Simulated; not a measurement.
# S4Tl3Ta, a composed functional: a self-consistent calculation at fixed positions

Program: an electronic-structure code (development build), plane waves with its own PAW datasets. The cell matches entry 2310548 of the Crystallography Open Database, at 1.004 times its volume per atom.

## Input

Lengths are in Å, energies in eV and positions fractional. Keys for the starting density, mixing and convergence are left out.

```yaml
crystal:
  lattice:
    - [-3.83994342, 3.83994342, 3.83994342]
    - [3.83994342, -3.83994342, 3.83994342]
    - [3.83994342, 3.83994342, -3.83994342]
  atoms:
    - { symbol: S, position: [0.36, 0.36, 0.36] }
    - { symbol: S, position: [0.64, 0.0, 0.0] }
    - { symbol: S, position: [0.0, 0.0, 0.64] }
    - { symbol: S, position: [0.0, 0.64, 0.0] }
    - { symbol: Tl, position: [0.0, 0.5, 0.5] }
    - { symbol: Tl, position: [0.5, 0.0, 0.5] }
    - { symbol: Tl, position: [0.5, 0.5, 0.0] }
    - { symbol: Ta, position: [0.0, 0.0, 0.0] }
kpoints:
  mp_grid: { grid: [4, 4, 4], shift: [0.0, 0.0, 0.0] }
magnetization:
  spin_polarized: false
scf:
  occupations: { method: fermi_dirac }
  lower_state_search: "off"
hamiltonian:
  pseudopotentials: { kind: paw }
  xc: { exchange: pbe, correlation: pbe }
basis:
  ecutwfc: 420
```

## Result

- Free energy: -47878.0462 eV per cell, -5984.7558 eV per atom (its zero depends on the PAW datasets)
- Energy extrapolated to zero smearing: -47878.0462 eV per cell
- Valence electrons: 76
- k-points at the start of the run: 8
- Spin: not polarised

Electrons near each atom are the smooth valence density's integral over a sphere (radii in Å: S 1.32, Tl 1.40, Ta 1.40). The spheres may overlap, only waves up to 11 Å⁻¹ are summed, and the values aren't ionic charges.

| Atom | Electrons |
|---|---|
| S 1 | 5.27 |
| S 2 | 5.27 |
| S 3 | 5.27 |
| S 4 | 5.27 |
| Tl 5 | 11.15 |
| Tl 6 | 11.15 |
| Tl 7 | 11.15 |
| Ta 8 | 11.13 |

Long-wave Fourier components of the smooth valence density, as its integral over the cell times exp(-iG·r), in electrons:

| h k l | d, Å | Re | Im |
|---|---|---|---|
| 0 0 1 | 5.431 | 3.20 | 0.00 |
| 0 1 0 | 5.431 | 3.20 | 0.00 |
| 0 1 -1 | 5.431 | 3.20 | 0.00 |
| 1 0 0 | 5.431 | 3.20 | 0.00 |
| 1 0 -1 | 5.431 | 3.20 | 0.00 |
| 1 -1 0 | 5.431 | 3.20 | 0.00 |
| 1 1 -1 | 3.840 | 24.6 | 0.00 |
| 1 -1 1 | 3.840 | 24.6 | 0.00 |
| 1 -1 -1 | 3.840 | 24.6 | 0.00 |
| 0 1 1 | 3.135 | -1.83 | 7.23 |
| 0 1 -2 | 3.135 | -1.83 | 7.23 |
| 0 2 -1 | 3.135 | -1.83 | -7.23 |
| 1 0 1 | 3.135 | -1.83 | 7.23 |
| 1 0 -2 | 3.135 | -1.83 | 7.23 |

This state isn't known to be the ground state.
